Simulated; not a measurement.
# Au5C5, r2SCAN: a self-consistent calculation at fixed positions

Program: an electronic-structure code (development build), plane waves with its own PAW datasets. The cell is a known structure type with other elements put in, at an estimated volume. It was generated, and needn't be a real material.

## Input

Lengths are in Å, energies in eV and positions fractional. Keys for the starting density, mixing and convergence are left out.

```yaml
crystal:
  lattice:
    - [0.0, 4.022283, 0.0]
    - [2.030072, -2.011141, -5.551397]
    - [-5.911433, 2.011141, 0.0]
  atoms:
    - { symbol: Au, position: [0.0, 0.0, 0.0] }
    - { symbol: Au, position: [0.256, 0.24, 0.728] }
    - { symbol: Au, position: [0.744, 0.76, 0.272] }
    - { symbol: Au, position: [0.109, 0.772, 0.554] }
    - { symbol: Au, position: [0.891, 0.228, 0.446] }
    - { symbol: C, position: [0.5, 0.5, 0.5] }
    - { symbol: C, position: [0.155, 0.457, 0.147] }
    - { symbol: C, position: [0.845, 0.543, 0.853] }
    - { symbol: C, position: [0.382, 0.987, 0.223] }
    - { symbol: C, position: [0.618, 0.013, 0.777] }
kpoints:
  mp_grid: { grid: [5, 3, 3], shift: [0.5, 0.0, 0.0] }
magnetization:
  spin_polarized: false
scf:
  occupations: { method: fermi_dirac, width: 0.0207 }
  lower_state_search: "off"
hamiltonian:
  pseudopotentials: { kind: paw }
  xc: r2scan
basis:
  ecutwfc: 500
```

## Result

- Free energy: -67047.2413 eV per cell, -6704.7241 eV per atom (its zero depends on the PAW datasets)
- Energy extrapolated to zero smearing: -67047.2383 eV per cell
- Valence electrons: 115
- k-points at the start of the run: 23
- Spin: not polarised

Electrons near each atom are the smooth valence density's integral over a sphere (radii in Å: Au 1.40, C 1.06). The spheres may overlap, only waves up to 11 Å⁻¹ are summed, and the values aren't ionic charges.

| Atom | Electrons |
|---|---|
| Au 1 | 18.28 |
| Au 2 | 18.15 |
| Au 3 | 18.15 |
| Au 4 | 18.12 |
| Au 5 | 18.12 |
| C 6 | 3.24 |
| C 7 | 3.17 |
| C 8 | 3.17 |
| C 9 | 3.26 |
| C 10 | 3.26 |

Long-wave Fourier components of the smooth valence density, as its integral over the cell times exp(-iG·r), in electrons:

| h k l | d, Å | Re | Im |
|---|---|---|---|
| 0 0 1 | 5.552 | -17.0 | 0.00 |
| 0 1 0 | 5.551 | 19.7 | 0.00 |
| 0 1 -1 | 4.845 | -7.84 | 0.00 |
| 1 0 0 | 3.715 | 30.1 | 0.00 |
| 1 -1 1 | 3.715 | 30.1 | 0.00 |
| 1 0 1 | 3.458 | 22.3 | 0.00 |
| 1 -1 0 | 3.458 | 22.3 | 0.00 |
| 0 1 1 | 3.387 | 25.9 | 0.00 |
| 0 1 -2 | 2.916 | 0.47 | 0.00 |
| 0 2 -1 | 2.915 | 32.7 | 0.00 |
| 1 0 -1 | 2.815 | -23.2 | 0.00 |
| 1 -1 2 | 2.815 | -23.2 | 0.00 |
| 1 -2 1 | 2.815 | 1.44 | 0.00 |
| 1 1 0 | 2.815 | 1.43 | 0.00 |

This state isn't known to be the ground state.
